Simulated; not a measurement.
# S8Re4, r2SCAN: a self-consistent calculation at fixed positions

Program: an electronic-structure code (development build), plane waves with its own PAW datasets. The cell is a known structure type with other elements put in, then strained and with its atoms displaced. It was generated, and needn't be a real material.

## Input

Lengths are in Å, energies in eV and positions fractional. Keys for the starting density, mixing and convergence are left out.

```yaml
crystal:
  lattice:
    - [6.267873, -0.029733, 0.043602]
    - [-1.614087, 6.065663, 0.058737]
    - [-0.146258, -3.182557, 5.493025]
  atoms:
    - { symbol: S, position: [0.720098, 0.492964, 0.130289] }
    - { symbol: S, position: [0.274801, 0.519427, 0.856461] }
    - { symbol: S, position: [0.20452, 0.494826, 0.383841] }
    - { symbol: S, position: [0.754896, 0.489589, 0.619018] }
    - { symbol: Re, position: [0.452233, 0.280543, 0.299817] }
    - { symbol: Re, position: [0.523535, 0.746018, 0.709862] }
    - { symbol: S, position: [0.219932, 0.000102, 0.349119] }
    - { symbol: S, position: [0.799603, 0.037554, 0.643502] }
    - { symbol: Re, position: [0.48667, 0.756797, 0.317365] }
    - { symbol: Re, position: [0.497161, 0.244548, 0.71112] }
    - { symbol: S, position: [0.720737, 0.972758, 0.102965] }
    - { symbol: S, position: [0.295598, 0.976972, 0.868129] }
kpoints:
  mp_grid: { grid: [3, 4, 3], shift: [0.0, 0.0, 0.5] }
magnetization:
  spin_polarized: false
scf:
  occupations: { method: gaussian, width: 0.0457 }
  lower_state_search: "off"
hamiltonian:
  pseudopotentials: { kind: paw }
  xc: r2scan
basis:
  ecutwfc: 500
```

## Result

- Free energy: -50773.5669 eV per cell, -4231.1306 eV per atom (its zero depends on the PAW datasets)
- Energy extrapolated to zero smearing: -50773.5665 eV per cell
- Valence electrons: 108
- k-points at the start of the run: 19
- Spin: not polarised

Electrons near each atom are the smooth valence density's integral over a sphere (radii in Å: S 1.32, Re 1.40). The spheres may overlap, only waves up to 11 Å⁻¹ are summed, and the values aren't ionic charges.

| Atom | Electrons |
|---|---|
| S 1 | 5.46 |
| S 2 | 5.54 |
| S 3 | 5.72 |
| S 4 | 5.76 |
| Re 5 | 14.25 |
| Re 6 | 14.33 |
| S 7 | 5.72 |
| S 8 | 5.46 |
| Re 9 | 13.91 |
| Re 10 | 14.01 |
| S 11 | 5.44 |
| S 12 | 5.70 |

Long-wave Fourier components of the smooth valence density, as its integral over the cell times exp(-iG·r), in electrons:

| h k l | d, Å | Re | Im |
|---|---|---|---|
| 1 0 0 | 5.970 | -49.7 | -2.98 |
| 0 0 1 | 5.530 | -14.4 | 1.76 |
| 0 1 -1 | 5.350 | 2.48 | -1.07 |
| 0 1 0 | 5.277 | -1.81 | 0.50 |
| 1 -1 0 | 4.732 | 4.39 | 1.48 |
| 1 0 -1 | 4.430 | 14.4 | 3.59 |
| 1 -1 1 | 4.325 | -2.81 | -4.65 |
| 1 0 1 | 3.765 | 3.32 | -0.19 |
| 1 1 -1 | 3.713 | 0.45 | 0.26 |
| 1 1 0 | 3.465 | -0.80 | -0.68 |
| 0 1 -2 | 3.172 | 2.85 | 1.94 |
| 1 -1 -1 | 3.143 | -0.74 | 1.72 |
| 0 1 1 | 3.127 | 1.65 | 1.79 |
| 1 -2 1 | 3.040 | -3.01 | -0.42 |

This state isn't known to be the ground state.
